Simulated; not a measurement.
# LuRu2Si2, r2SCAN: a self-consistent calculation at fixed positions

Program: an electronic-structure code (development build), plane waves with its own PAW datasets. The cell is strained, with displaced atoms. It was generated, and needn't be a real material.

## Input

Lengths are in Å, energies in eV and positions fractional. Keys for the starting density, mixing and convergence are left out.

```yaml
crystal:
  lattice:
    - [0.000831, 4.219261, 0.004656]
    - [4.236403, 0.000831, 0.00851]
    - [2.108924, 2.104742, -4.794565]
  atoms:
    - { symbol: Lu, position: [0.011283, 0.976396, 0.994603] }
    - { symbol: Ru, position: [0.736397, 0.253283, 0.487866] }
    - { symbol: Ru, position: [0.260063, 0.753694, 0.495986] }
    - { symbol: Si, position: [0.310834, 0.283857, 0.433427] }
    - { symbol: Si, position: [0.719707, 0.730929, 0.552194] }
kpoints:
  mp_grid: { grid: [5, 5, 4], shift: [0.5, 0.5, 0.0] }
magnetization:
  spin_polarized: false
scf:
  occupations: { method: gaussian, width: 0.0945 }
  lower_state_search: "off"
hamiltonian:
  pseudopotentials: { kind: paw }
  xc: r2scan
basis:
  ecutwfc: 500
```

## Result

- Free energy: -27800.5096 eV per cell, -5560.1019 eV per atom (its zero depends on the PAW datasets)
- Energy extrapolated to zero smearing: -27800.5021 eV per cell
- Valence electrons: 65
- k-points at the start of the run: 51
- Spin: not polarised

Electrons near each atom are the smooth valence density's integral over a sphere (radii in Å: Lu 1.40, Ru 1.40, Si 1.40). The spheres may overlap, only waves up to 11 Å⁻¹ are summed, and the values aren't ionic charges.

| Atom | Electrons |
|---|---|
| Lu 1 | 22.81 |
| Ru 2 | 16.23 |
| Ru 3 | 16.16 |
| Si 4 | 5.42 |
| Si 5 | 5.10 |

Long-wave Fourier components of the smooth valence density, as its integral over the cell times exp(-iG·r), in electrons:

| h k l | d, Å | Re | Im |
|---|---|---|---|
| 0 0 1 | 4.801 | -9.61 | -0.82 |
| 0 1 0 | 3.882 | 18.7 | 2.90 |
| 0 1 1 | 3.870 | 17.7 | 3.51 |
| 1 0 0 | 3.866 | 16.5 | -1.28 |
| 1 0 1 | 3.860 | 21.5 | -0.55 |
| 1 1 1 | 2.990 | -0.30 | 0.86 |
| 1 -1 0 | 2.989 | -0.66 | -4.55 |
| 0 1 -1 | 2.559 | 16.3 | 1.69 |
| 1 0 -1 | 2.553 | 16.9 | -1.77 |
| 0 1 2 | 2.549 | 16.5 | 3.35 |
| 1 0 2 | 2.547 | 13.7 | -0.28 |
| 1 1 0 | 2.543 | 30.6 | 1.23 |
| 1 -1 1 | 2.539 | 30.2 | -1.45 |
| 1 -1 -1 | 2.536 | 30.1 | -4.01 |

This state isn't known to be the ground state.
